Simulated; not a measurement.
# Ca2Ir2O6, a composed functional: a self-consistent calculation at fixed positions

Program: an electronic-structure code (development build), plane waves with its own PAW datasets. The cell matches entry 9010356 of the Crystallography Open Database, at 1.024 times its volume per atom.

## Input

Lengths are in Å, energies in eV and positions fractional. Keys for the starting density, mixing and convergence are left out.

```yaml
crystal:
  lattice:
    - [1.58037485, 4.97963557, 0.0]
    - [1.58037485, -4.97963557, 0.0]
    - [0.0, 0.0, -7.35579629]
  atoms:
    - { symbol: Ca, position: [0.25034, 0.74966, 0.75] }
    - { symbol: Ca, position: [0.74966, 0.25034, 0.25] }
    - { symbol: Ir, position: [0.0, 0.0, 0.0] }
    - { symbol: Ir, position: [0.0, 0.0, 0.5] }
    - { symbol: O, position: [0.92551, 0.07449, 0.75] }
    - { symbol: O, position: [0.07449, 0.92551, 0.25] }
    - { symbol: O, position: [0.62667, 0.37333, 0.94975] }
    - { symbol: O, position: [0.37333, 0.62667, 0.44975] }
    - { symbol: O, position: [0.37333, 0.62667, 0.05025] }
    - { symbol: O, position: [0.62667, 0.37333, 0.55025] }
kpoints:
  mp_grid: { grid: [6, 6, 3], shift: [0.0, 0.0, 0.0] }
magnetization:
  spin_polarized: false
scf:
  occupations: { method: fermi_dirac }
  lower_state_search: "off"
hamiltonian:
  pseudopotentials: { kind: paw }
  xc:
    exchange: { pbe: { weight: 1.0, kappa: 0.719, mu: 0.1952 } }
    correlation: pbe
basis:
  ecutwfc: 420
```

## Result

- Free energy: -30803.5277 eV per cell, -3080.3528 eV per atom (its zero depends on the PAW datasets)
- Energy extrapolated to zero smearing: -30803.4252 eV per cell
- Valence electrons: 90
- k-points at the start of the run: 26
- Spin: not polarised

Electrons near each atom are the smooth valence density's integral over a sphere (radii in Å: Ca 1.40, Ir 1.40, O 0.95). The spheres may overlap, only waves up to 11 Å⁻¹ are summed, and the values aren't ionic charges.

| Atom | Electrons |
|---|---|
| Ca 1 | 8.60 |
| Ca 2 | 8.60 |
| Ir 3 | 16.38 |
| Ir 4 | 16.38 |
| O 5 | 5.74 |
| O 6 | 5.74 |
| O 7 | 5.68 |
| O 8 | 5.68 |
| O 9 | 5.68 |
| O 10 | 5.68 |

Long-wave Fourier components of the smooth valence density, as its integral over the cell times exp(-iG·r), in electrons:

| h k l | d, Å | Re | Im |
|---|---|---|---|
| 1 -1 0 | 4.980 | 17.7 | 0.00 |
| 1 -1 1 | 4.124 | -1.92 | 0.00 |
| 1 -1 -1 | 4.124 | 1.92 | 0.00 |
| 0 0 2 | 3.678 | 16.0 | 0.00 |
| 0 1 0 | 3.013 | 15.1 | 0.00 |
| 1 0 0 | 3.013 | 15.1 | 0.00 |
| 1 -1 2 | 2.958 | 24.8 | 0.00 |
| 1 -1 -2 | 2.958 | 24.8 | 0.00 |
| 0 1 1 | 2.788 | -2.98 | 0.00 |
| 0 1 -1 | 2.788 | 2.98 | 0.00 |
| 1 0 1 | 2.788 | 2.98 | 0.00 |
| 1 0 -1 | 2.788 | -2.98 | 0.00 |
| 2 -2 0 | 2.490 | 7.49 | 0.00 |
| 2 -2 1 | 2.358 | -6.98 | 0.00 |

This state isn't known to be the ground state.
